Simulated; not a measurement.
# S2YbNa, r2SCAN: a self-consistent calculation at fixed positions

Program: an electronic-structure code (development build), plane waves with its own PAW datasets. The cell is strained, with displaced atoms. It was generated, and needn't be a real material.

## Input

Lengths are in Å, energies in eV and positions fractional. Keys for the starting density, mixing and convergence are left out.

```yaml
crystal:
  lattice:
    - [4.008193, -0.011086, 0.036262]
    - [-2.013698, 3.448425, -0.005217]
    - [-1.945469, 1.178597, 6.639757]
  atoms:
    - { symbol: S, position: [0.253691, 0.698549, 0.773622] }
    - { symbol: S, position: [0.779701, 0.299113, 0.198275] }
    - { symbol: Yb, position: [0.967649, 0.979333, 0.00487] }
    - { symbol: Na, position: [0.517395, 0.526491, 0.502045] }
kpoints:
  mp_grid: { grid: [5, 5, 3], shift: [0.5, 0.0, 0.5] }
magnetization:
  spin_polarized: false
scf:
  occupations: { method: fermi_dirac, width: 0.018 }
  lower_state_search: standard
hamiltonian:
  pseudopotentials: { kind: paw }
  xc: r2scan
basis:
  ecutwfc: 500
```

## Result

- Free energy: -17113.0689 eV per cell, -4278.2672 eV per atom (its zero depends on the PAW datasets)
- Energy extrapolated to zero smearing: -17113.0657 eV per cell
- Valence electrons: 45
- k-points at the start of the run: 38
- Spin: not polarised

Electrons near each atom are the smooth valence density's integral over a sphere (radii in Å: S 1.32, Yb 1.40, Na 1.40). The spheres may overlap, only waves up to 11 Å⁻¹ are summed, and the values aren't ionic charges.

| Atom | Electrons |
|---|---|
| S 1 | 5.36 |
| S 2 | 5.46 |
| Yb 3 | 22.06 |
| Na 4 | 8.22 |

Long-wave Fourier components of the smooth valence density, as its integral over the cell times exp(-iG·r), in electrons:

| h k l | d, Å | Re | Im |
|---|---|---|---|
| 0 0 1 | 6.653 | 15.9 | -0.32 |
| 1 0 0 | 3.416 | 10.8 | 4.27 |
| 1 -1 -1 | 3.414 | 10.5 | 1.32 |
| 0 1 0 | 3.388 | 8.39 | 3.39 |
| 0 0 2 | 3.326 | 18.7 | -2.25 |
| 1 -1 0 | 3.292 | 18.0 | 2.35 |
| 0 1 1 | 3.262 | 17.7 | -0.12 |
| 1 0 -1 | 3.245 | 17.8 | 4.46 |
| 1 0 1 | 2.867 | 27.1 | 1.85 |
| 1 -1 -2 | 2.834 | 26.6 | 1.32 |
| 0 1 -1 | 2.824 | 26.0 | 1.18 |
| 1 -1 1 | 2.635 | 6.88 | 0.45 |
| 0 1 2 | 2.617 | 8.16 | 2.13 |
| 1 0 -2 | 2.587 | 6.13 | 5.03 |

This state isn't known to be the ground state.
